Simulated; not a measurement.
# V2O2, r2SCAN: a self-consistent calculation at fixed positions

Program: an electronic-structure code (development build), plane waves with its own PAW datasets. The cell is a known structure type with other elements put in, at an estimated volume. It was generated, and needn't be a real material.

## Input

Lengths are in Å, energies in eV and positions fractional. Keys for the starting density, mixing and convergence are left out.

```yaml
crystal:
  lattice:
    - [2.16776855, 2.16776855, 0.0]
    - [-2.16776855, 2.16776855, 0.0]
    - [0.0, 0.0, 4.3355371]
  atoms:
    - { symbol: V, position: [0.0, 0.0, 0.0], spin: 3.0 }
    - { symbol: V, position: [0.5, 0.5, 0.5], spin: 3.0 }
    - { symbol: O, position: [0.0, 0.0, 0.5] }
    - { symbol: O, position: [0.5, 0.5, 0.0] }
kpoints:
  mp_grid: { grid: [6, 6, 4], shift: [0.0, 0.0, 0.0] }
magnetization:
  spin_polarized: true
scf:
  occupations: { method: fermi_dirac }
hamiltonian:
  pseudopotentials: { kind: paw }
  xc: r2scan
basis:
  ecutwfc: 500
```

## Result

- Free energy: -6974.8254 eV per cell, -1743.7064 eV per atom (its zero depends on the PAW datasets)
- Energy extrapolated to zero smearing: -6974.8233 eV per cell
- Valence electrons: 38
- k-points at the start of the run: 76 (the crystal's symmetry wasn't imposed)
- Spin: collinear
- Total spin moment of the cell: about 0.0 μB

Electrons near each atom are the smooth valence density's integral over a sphere (radii in Å: V 1.40, O 0.95). The spheres may overlap, only waves up to 11 Å⁻¹ are summed, and the values aren't ionic charges. The spin moments are the program's own, from other spheres that don't overlap.

| Atom | Electrons | Spin moment, μB |
|---|---|---|
| V 1 | 12.33 | -2.16 |
| V 2 | 12.33 | 2.16 |
| O 3 | 5.78 | 0.04 |
| O 4 | 5.78 | -0.04 |

Long-wave Fourier components of the smooth valence density, as its integral over the cell times exp(-iG·r), in electrons:

| h k l | d, Å | Re | Im |
|---|---|---|---|
| 0 1 1 | 2.503 | 6.79 | 0.00 |
| 0 1 -1 | 2.503 | 6.79 | 0.00 |
| 1 0 1 | 2.503 | 6.79 | 0.00 |
| 1 0 -1 | 2.503 | 6.79 | 0.00 |
| 0 0 2 | 2.168 | 19.4 | 0.00 |
| 1 1 0 | 2.168 | 19.5 | 0.00 |
| 1 -1 0 | 2.168 | 19.5 | 0.00 |
| 0 2 0 | 1.533 | 11.7 | 0.00 |
| 1 1 2 | 1.533 | 11.7 | 0.00 |
| 1 1 -2 | 1.533 | 11.7 | 0.00 |
| 1 -1 2 | 1.533 | 11.7 | 0.00 |
| 1 -1 -2 | 1.533 | 11.7 | 0.00 |
| 2 0 0 | 1.533 | 11.7 | 0.00 |
| 0 1 3 | 1.307 | 3.13 | 0.00 |

This state isn't known to be the ground state.
